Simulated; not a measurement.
# Ba8Sb8Zn4, r2SCAN: a self-consistent calculation at fixed positions

Program: an electronic-structure code (development build), plane waves with its own PAW datasets. The cell is strained, with displaced atoms. It was generated, and needn't be a real material.

## Input

Lengths are in Å, energies in eV and positions fractional. Keys for the starting density, mixing and convergence are left out.

```yaml
crystal:
  lattice:
    - [-0.016968, 7.135817, 6.896611]
    - [7.143457, -3.623364, 3.488382]
    - [7.057719, 3.522448, -3.418557]
  atoms:
    - { symbol: Ba, position: [0.14723, 0.20973, 0.518665] }
    - { symbol: Ba, position: [0.652697, 0.715464, 0.01048] }
    - { symbol: Ba, position: [0.351167, 0.293184, 0.990229] }
    - { symbol: Ba, position: [0.854106, 0.783722, 0.493459] }
    - { symbol: Ba, position: [0.101554, 0.759319, 0.964987] }
    - { symbol: Ba, position: [0.597074, 0.263733, 0.461459] }
    - { symbol: Ba, position: [0.394321, 0.734802, 0.539297] }
    - { symbol: Ba, position: [0.897444, 0.240136, 0.031662] }
    - { symbol: Sb, position: [0.145321, 0.965869, 0.256859] }
    - { symbol: Sb, position: [0.648169, 0.460631, 0.75626] }
    - { symbol: Sb, position: [0.354424, 0.541601, 0.24065] }
    - { symbol: Sb, position: [0.852683, 0.030753, 0.740985] }
    - { symbol: Sb, position: [0.099935, 0.506844, 0.709288] }
    - { symbol: Sb, position: [0.598176, 0.009428, 0.219069] }
    - { symbol: Sb, position: [0.396804, 0.997927, 0.781874] }
    - { symbol: Sb, position: [0.897061, 0.493799, 0.286824] }
    - { symbol: Zn, position: [0.130421, 0.626529, 0.368976] }
    - { symbol: Zn, position: [0.628127, 0.127816, 0.870787] }
    - { symbol: Zn, position: [0.374454, 0.878053, 0.114776] }
    - { symbol: Zn, position: [0.872621, 0.377674, 0.629597] }
kpoints:
  mp_grid: { grid: [2, 3, 3], shift: [0.5, 0.0, 0.0] }
magnetization:
  spin_polarized: false
scf:
  occupations: { method: methfessel_paxton, width: 0.0198 }
  lower_state_search: "off"
hamiltonian:
  pseudopotentials: { kind: paw }
  xc: r2scan
basis:
  ecutwfc: 500
```

## Result

- Free energy: -113032.7625 eV per cell, -5651.6381 eV per atom (its zero depends on the PAW datasets)
- Energy extrapolated to zero smearing: -113032.7625 eV per cell
- Valence electrons: 248
- k-points at the start of the run: 9
- Spin: not polarised

Electrons near each atom are the smooth valence density's integral over a sphere (radii in Å: Ba 1.40, Sb 1.40, Zn 1.40). The spheres may overlap, only waves up to 11 Å⁻¹ are summed, and the values aren't ionic charges.

| Atom | Electrons |
|---|---|
| Ba 1 | 7.34 |
| Ba 2 | 7.34 |
| Ba 3 | 7.33 |
| Ba 4 | 7.34 |
| Ba 5 | 7.35 |
| Ba 6 | 7.35 |
| Ba 7 | 7.35 |
| Ba 8 | 7.35 |
| Sb 9 | 13.21 |
| Sb 10 | 13.26 |
| Sb 11 | 13.25 |
| Sb 12 | 13.22 |
| Sb 13 | 13.25 |
| Sb 14 | 13.20 |
| Sb 15 | 13.24 |
| Sb 16 | 13.22 |
| Zn 17 | 11.25 |
| Zn 18 | 11.22 |
| Zn 19 | 11.23 |
| Zn 20 | 11.26 |

Long-wave Fourier components of the smooth valence density, as its integral over the cell times exp(-iG·r), in electrons:

| h k l | d, Å | Re | Im |
|---|---|---|---|
| 1 0 0 | 9.918 | 0.13 | -0.16 |
| 0 1 0 | 8.204 | -0.39 | -0.01 |
| 0 0 1 | 8.074 | -0.30 | 1.33 |
| 0 1 1 | 7.100 | 54.0 | 0.52 |
| 1 -1 0 | 6.416 | -54.3 | -1.80 |
| 1 0 1 | 6.343 | -54.5 | 0.32 |
| 1 1 0 | 6.231 | 0.49 | 0.59 |
| 1 0 -1 | 6.183 | 1.60 | -0.72 |
| 1 -1 -1 | 5.781 | -0.52 | 0.12 |
| 1 1 1 | 5.765 | 0.72 | -1.30 |
| 0 1 -1 | 4.966 | -1.34 | -0.27 |
| 2 0 0 | 4.959 | -0.22 | 0.77 |
| 1 -1 1 | 4.502 | 0.30 | 0.42 |
| 1 1 -1 | 4.381 | 0.10 | 0.13 |

This state isn't known to be the ground state.
